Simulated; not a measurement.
# Rb3S2O8H, a composed functional: a self-consistent calculation at fixed positions

Program: an electronic-structure code (development build), plane waves with its own PAW datasets. The cell is a known structure type with other elements put in, at an estimated volume. It was generated, and needn't be a real material.

## Input

Lengths are in Å, energies in eV and positions fractional. Keys for the starting density, mixing and convergence are left out.

```yaml
crystal:
  lattice:
    - [5.291076, 3.100107, 0.0]
    - [5.291076, -3.100107, 0.0]
    - [3.122478, 0.0, -7.581333]
  atoms:
    - { symbol: Rb, position: [0.0, 0.0, 0.0] }
    - { symbol: Rb, position: [0.19775, 0.19775, 0.39309] }
    - { symbol: Rb, position: [0.80225, 0.80225, 0.60691] }
    - { symbol: S, position: [0.42695, 0.42695, 0.76459] }
    - { symbol: S, position: [0.57305, 0.57305, 0.23541] }
    - { symbol: O, position: [0.6984, 0.27338, 0.30997] }
    - { symbol: O, position: [0.72662, 0.3016, 0.69003] }
    - { symbol: O, position: [0.3016, 0.72662, 0.69003] }
    - { symbol: O, position: [0.27338, 0.6984, 0.30997] }
    - { symbol: O, position: [0.39012, 0.39012, 0.97966] }
    - { symbol: O, position: [0.60988, 0.60988, 0.02034] }
    - { symbol: O, position: [0.28684, 0.28684, 0.73664] }
    - { symbol: O, position: [0.71316, 0.71316, 0.26336] }
    - { symbol: H, position: [0.5, 0.5, 0.0] }
kpoints:
  mp_grid: { grid: [4, 4, 3], shift: [0.5, 0.5, 0.5] }
magnetization:
  spin_polarized: false
scf:
  occupations: { method: fermi_dirac, width: 0.0192 }
  lower_state_search: "off"
hamiltonian:
  pseudopotentials: { kind: paw }
  xc: { exchange: b88, correlation: vwn5 }
basis:
  ecutwfc: 420
```

## Result

- Free energy: -16443.7653 eV per cell, -1174.5547 eV per atom (its zero depends on the PAW datasets)
- Energy extrapolated to zero smearing: -16443.7653 eV per cell
- Valence electrons: 88
- k-points at the start of the run: 16
- Spin: not polarised

Electrons near each atom are the smooth valence density's integral over a sphere (radii in Å: Rb 1.40, S 1.32, O 0.95, H 0.66). The spheres may overlap, only waves up to 11 Å⁻¹ are summed, and the values aren't ionic charges.

| Atom | Electrons |
|---|---|
| Rb 1 | 7.46 |
| Rb 2 | 7.45 |
| Rb 3 | 7.45 |
| S 4 | 7.96 |
| S 5 | 7.96 |
| O 6 | 5.77 |
| O 7 | 5.77 |
| O 8 | 5.77 |
| O 9 | 5.77 |
| O 10 | 5.81 |
| O 11 | 5.81 |
| O 12 | 5.76 |
| O 13 | 5.76 |
| H 14 | 0.78 |

Long-wave Fourier components of the smooth valence density, as its integral over the cell times exp(-iG·r), in electrons:

| h k l | d, Å | Re | Im |
|---|---|---|---|
| 0 0 1 | 7.581 | -0.61 | 0.00 |
| 0 1 0 | 5.237 | -13.5 | 0.00 |
| 1 0 0 | 5.237 | -13.5 | 0.00 |
| 1 1 1 | 5.087 | -3.38 | 0.00 |
| 1 1 0 | 4.892 | 15.6 | 0.00 |
| 0 1 1 | 4.790 | 2.65 | 0.00 |
| 1 0 1 | 4.790 | 2.65 | 0.00 |
| 0 1 -1 | 3.949 | -11.0 | 0.00 |
| 1 0 -1 | 3.949 | -11.0 | 0.00 |
| 0 0 2 | 3.791 | -12.7 | 0.00 |
| 1 1 2 | 3.772 | -2.04 | 0.00 |
| 1 1 -1 | 3.542 | 18.2 | 0.00 |
| 0 1 2 | 3.420 | 17.7 | 0.00 |
| 1 0 2 | 3.420 | 17.7 | 0.00 |

This state isn't known to be the ground state.
